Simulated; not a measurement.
# ThFe3, PBE: a self-consistent calculation at fixed positions

Program: an electronic-structure code (development build), plane waves with its own PAW datasets. The cell is disordered. It was generated, and needn't be a real material.

## Input

Lengths are in Å, energies in eV and positions fractional. Keys for the starting density, mixing and convergence are left out.

```yaml
crystal:
  lattice:
    - [4.40242, -0.166909, -0.120977]
    - [0.010861, 3.683821, 0.723199]
    - [-0.09268, -0.407821, 3.863019]
  atoms:
    - { symbol: Th, position: [0.153879, 0.736758, 0.822984] }
    - { symbol: Fe, position: [0.975285, 0.26985, 0.35207] }
    - { symbol: Fe, position: [0.618742, 0.805055, 0.384491] }
    - { symbol: Fe, position: [0.619347, 0.281647, 0.900113] }
kpoints:
  mp_grid: { grid: [4, 5, 5], shift: [0.0, 0.5, 0.0] }
magnetization:
  spin_polarized: false
scf:
  occupations: { method: fermi_dirac }
  lower_state_search: "off"
hamiltonian:
  pseudopotentials: { kind: paw }
  xc: pbe
basis:
  ecutwfc: 420
```

## Result

- Free energy: -26672.9008 eV per cell, -6668.2252 eV per atom (its zero depends on the PAW datasets)
- Energy extrapolated to zero smearing: -26672.7417 eV per cell
- Valence electrons: 60
- k-points at the start of the run: 51
- Spin: not polarised

Electrons near each atom are the smooth valence density's integral over a sphere (radii in Å: Th 1.40, Fe 1.40). The spheres may overlap, only waves up to 11 Å⁻¹ are summed, and the values aren't ionic charges.

| Atom | Electrons |
|---|---|
| Th 1 | 8.91 |
| Fe 2 | 16.06 |
| Fe 3 | 15.85 |
| Fe 4 | 15.87 |

Long-wave Fourier components of the smooth valence density, as the integral over the cell of the density times exp(-iG·r), in electrons:

| h k l | d, Å | Re | Im |
|---|---|---|---|
| 1 0 0 | 4.400 | -2.55 | 14.9 |
| 0 0 1 | 3.867 | -4.33 | -6.02 |
| 0 1 0 | 3.737 | -0.27 | -7.53 |
| 1 0 -1 | 2.970 | -11.1 | 4.50 |
| 1 -1 0 | 2.900 | -7.76 | 9.80 |
| 1 0 1 | 2.843 | -1.71 | -8.21 |
| 0 1 1 | 2.812 | -2.44 | -11.4 |
| 1 1 0 | 2.800 | 2.07 | -7.55 |
| 0 1 -1 | 2.578 | -5.42 | -5.50 |
| 1 -1 -1 | 2.435 | -26.1 | -14.8 |
| 1 1 1 | 2.309 | -1.78 | 25.2 |
| 1 1 -1 | 2.229 | 26.9 | 2.72 |
| 1 -1 1 | 2.220 | 12.3 | -22.8 |
| 2 0 0 | 2.200 | 9.56 | -16.7 |

This state isn't known to be the ground state. Spin polarisation was switched off, and a magnetic state may lie much lower.
